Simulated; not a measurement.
# Pd3Ti3Ge3In2Se4, PBE: a self-consistent calculation at fixed positions

Program: an electronic-structure code (development build), plane waves with its own PAW datasets. The cell is a stack of two films. It was generated, and needn't be a real material.

## Input

Lengths are in Å, energies in eV and positions fractional. Keys for the starting density, mixing and convergence are left out.

```yaml
crystal:
  lattice:
    - [6.760028, -0.007419, 0.004256]
    - [-3.167817, -5.731009, -0.003634]
    - [0.006218, 0.00282, 9.852423]
  atoms:
    - { symbol: Pd, position: [0.465232, 0.092454, 0.099235] }
    - { symbol: Pd, position: [0.206357, 0.551358, 0.100741] }
    - { symbol: Pd, position: [0.738565, 0.859532, 0.093193] }
    - { symbol: Ti, position: [0.444739, 0.400756, 0.285534] }
    - { symbol: Ti, position: [0.901656, 0.245001, 0.278418] }
    - { symbol: Ti, position: [0.124509, 0.863714, 0.282923] }
    - { symbol: Ge, position: [0.11189, 0.122549, 0.074104] }
    - { symbol: Ge, position: [0.813886, 0.504977, 0.117028] }
    - { symbol: Ge, position: [0.488011, 0.860181, 0.293476] }
    - { symbol: In, position: [0.488792, 0.093631, 0.848202] }
    - { symbol: In, position: [0.792622, 0.241594, 0.575713] }
    - { symbol: Se, position: [0.140417, 0.628887, 0.460532] }
    - { symbol: Se, position: [0.173822, 0.724374, 0.905433] }
    - { symbol: Se, position: [0.829996, 0.065027, 0.751001] }
    - { symbol: Se, position: [0.473411, 0.312585, 0.647371] }
kpoints:
  mp_grid: { grid: [3, 3, 2], shift: [0.5, 0.5, 0.5] }
magnetization:
  spin_polarized: false
scf:
  occupations: { method: fermi_dirac }
  lower_state_search: "off"
hamiltonian:
  pseudopotentials: { kind: paw }
  xc: pbe
basis:
  ecutwfc: 420
```

## Result

- Free energy: -74373.8716 eV per cell, -4958.2581 eV per atom (its zero depends on the PAW datasets)
- Energy extrapolated to zero smearing: -74373.6828 eV per cell
- Valence electrons: 222
- k-points at the start of the run: 9
- Spin: not polarised

Electrons near each atom are the smooth valence density's integral over a sphere (radii in Å: Pd 1.40, Ti 1.40, Ge 1.40, In 1.40, Se 1.40). The spheres may overlap, only waves up to 11 Å⁻¹ are summed, and the values aren't ionic charges.

| Atom | Electrons |
|---|---|
| Pd 1 | 17.56 |
| Pd 2 | 17.51 |
| Pd 3 | 17.34 |
| Ti 4 | 10.50 |
| Ti 5 | 10.72 |
| Ti 6 | 10.93 |
| Ge 7 | 13.14 |
| Ge 8 | 12.99 |
| Ge 9 | 13.12 |
| In 10 | 11.74 |
| In 11 | 11.84 |
| Se 12 | 15.07 |
| Se 13 | 15.17 |
| Se 14 | 15.26 |
| Se 15 | 15.04 |

Long-wave Fourier components of the smooth valence density, as its integral over the cell times exp(-iG·r), in electrons:

| h k l | d, Å | Re | Im |
|---|---|---|---|
| 0 0 1 | 9.852 | 38.6 | -42.8 |
| 1 0 0 | 5.920 | -4.01 | -8.93 |
| 0 1 0 | 5.734 | 16.6 | -9.94 |
| 1 -1 0 | 5.726 | -43.3 | 1.98 |
| 1 0 1 | 5.076 | -12.7 | -11.5 |
| 1 0 -1 | 5.072 | 14.6 | -2.27 |
| 0 1 -1 | 4.957 | -2.90 | 3.33 |
| 0 1 1 | 4.955 | 40.5 | 24.0 |
| 1 -1 1 | 4.954 | 10.4 | -2.88 |
| 1 -1 -1 | 4.948 | -1.31 | -2.49 |
| 0 0 2 | 4.926 | -11.4 | -39.4 |
| 1 0 2 | 3.788 | 41.1 | -10.6 |
| 1 0 -2 | 3.785 | -7.08 | -21.6 |
| 0 1 -2 | 3.738 | 11.2 | 8.26 |

This state isn't known to be the ground state.
